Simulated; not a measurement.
# Li4Zn2Sn2Se8, PBE: a self-consistent calculation at fixed positions

Program: an electronic-structure code (development build), plane waves with its own PAW datasets. The cell is strained, with displaced atoms. It was generated, and needn't be a real material.

## Input

Lengths are in Å, energies in eV and positions fractional. Keys for the starting density, mixing and convergence are left out.

```yaml
crystal:
  lattice:
    - [6.774357, -0.122408, 0.015924]
    - [-0.128734, 6.736582, 0.218095]
    - [0.012469, 0.258343, 8.220994]
  atoms:
    - { symbol: Li, position: [0.35889, 0.148983, 0.391649] }
    - { symbol: Li, position: [0.862013, 0.816044, 0.851349] }
    - { symbol: Li, position: [0.400317, 0.69434, 0.121628] }
    - { symbol: Li, position: [0.909619, 0.337271, 0.595125] }
    - { symbol: Zn, position: [0.370788, 0.669967, 0.61682] }
    - { symbol: Zn, position: [0.883004, 0.289607, 0.127685] }
    - { symbol: Sn, position: [0.853913, 0.833191, 0.336417] }
    - { symbol: Sn, position: [0.344811, 0.147528, 0.860827] }
    - { symbol: Se, position: [0.481354, 0.796944, 0.3663] }
    - { symbol: Se, position: [0.014401, 0.189118, 0.868172] }
    - { symbol: Se, position: [0.487179, 0.369035, 0.63441] }
    - { symbol: Se, position: [0.016648, 0.681004, 0.103774] }
    - { symbol: Se, position: [0.487482, 0.819053, 0.844629] }
    - { symbol: Se, position: [0.983482, 0.153065, 0.35842] }
    - { symbol: Se, position: [0.997586, 0.716962, 0.607535] }
    - { symbol: Se, position: [0.50062, 0.341371, 0.098887] }
kpoints:
  mp_grid: { grid: [3, 3, 3], shift: [0.0, 0.0, 0.0] }
magnetization:
  spin_polarized: false
scf:
  occupations: { method: fermi_dirac }
  lower_state_search: "off"
hamiltonian:
  pseudopotentials: { kind: paw }
  xc: pbe
basis:
  ecutwfc: 420
```

## Result

- Free energy: -63267.8007 eV per cell, -3954.2375 eV per atom (its zero depends on the PAW datasets)
- Energy extrapolated to zero smearing: -63267.8006 eV per cell
- Valence electrons: 192
- k-points at the start of the run: 14
- Spin: not polarised

Electrons near each atom are the smooth valence density's integral over a sphere (radii in Å: Li 1.40, Zn 1.40, Sn 1.40, Se 1.40). The spheres may overlap, only waves up to 11 Å⁻¹ are summed, and the values aren't ionic charges.

| Atom | Electrons |
|---|---|
| Li 1 | 2.64 |
| Li 2 | 2.90 |
| Li 3 | 3.09 |
| Li 4 | 2.72 |
| Zn 5 | 11.72 |
| Zn 6 | 11.40 |
| Sn 7 | 12.48 |
| Sn 8 | 12.53 |
| Se 9 | 15.19 |
| Se 10 | 15.29 |
| Se 11 | 15.24 |
| Se 12 | 15.05 |
| Se 13 | 15.21 |
| Se 14 | 15.41 |
| Se 15 | 15.12 |
| Se 16 | 15.01 |

Long-wave Fourier components of the smooth valence density, as the integral over the cell of the density times exp(-iG·r), in electrons:

| h k l | d, Å | Re | Im |
|---|---|---|---|
| 0 0 1 | 8.208 | 1.88 | 1.90 |
| 1 0 0 | 6.771 | 1.17 | -6.31 |
| 0 1 0 | 6.723 | 2.82 | 6.62 |
| 0 1 1 | 5.372 | 1.79 | -28.2 |
| 1 0 1 | 5.238 | 24.3 | -21.5 |
| 1 0 -1 | 5.209 | -19.7 | 18.5 |
| 0 1 -1 | 5.045 | -1.51 | -22.1 |
| 1 -1 0 | 4.862 | 11.4 | 6.54 |
| 1 1 0 | 4.684 | 12.3 | -4.56 |
| 1 -1 -1 | 4.263 | -13.8 | -11.7 |
| 1 1 1 | 4.156 | -7.27 | -11.2 |
| 1 -1 1 | 4.108 | -3.31 | -7.37 |
| 0 0 2 | 4.104 | -6.29 | -0.39 |
| 1 1 -1 | 3.986 | -13.0 | -0.67 |

This state isn't known to be the ground state.
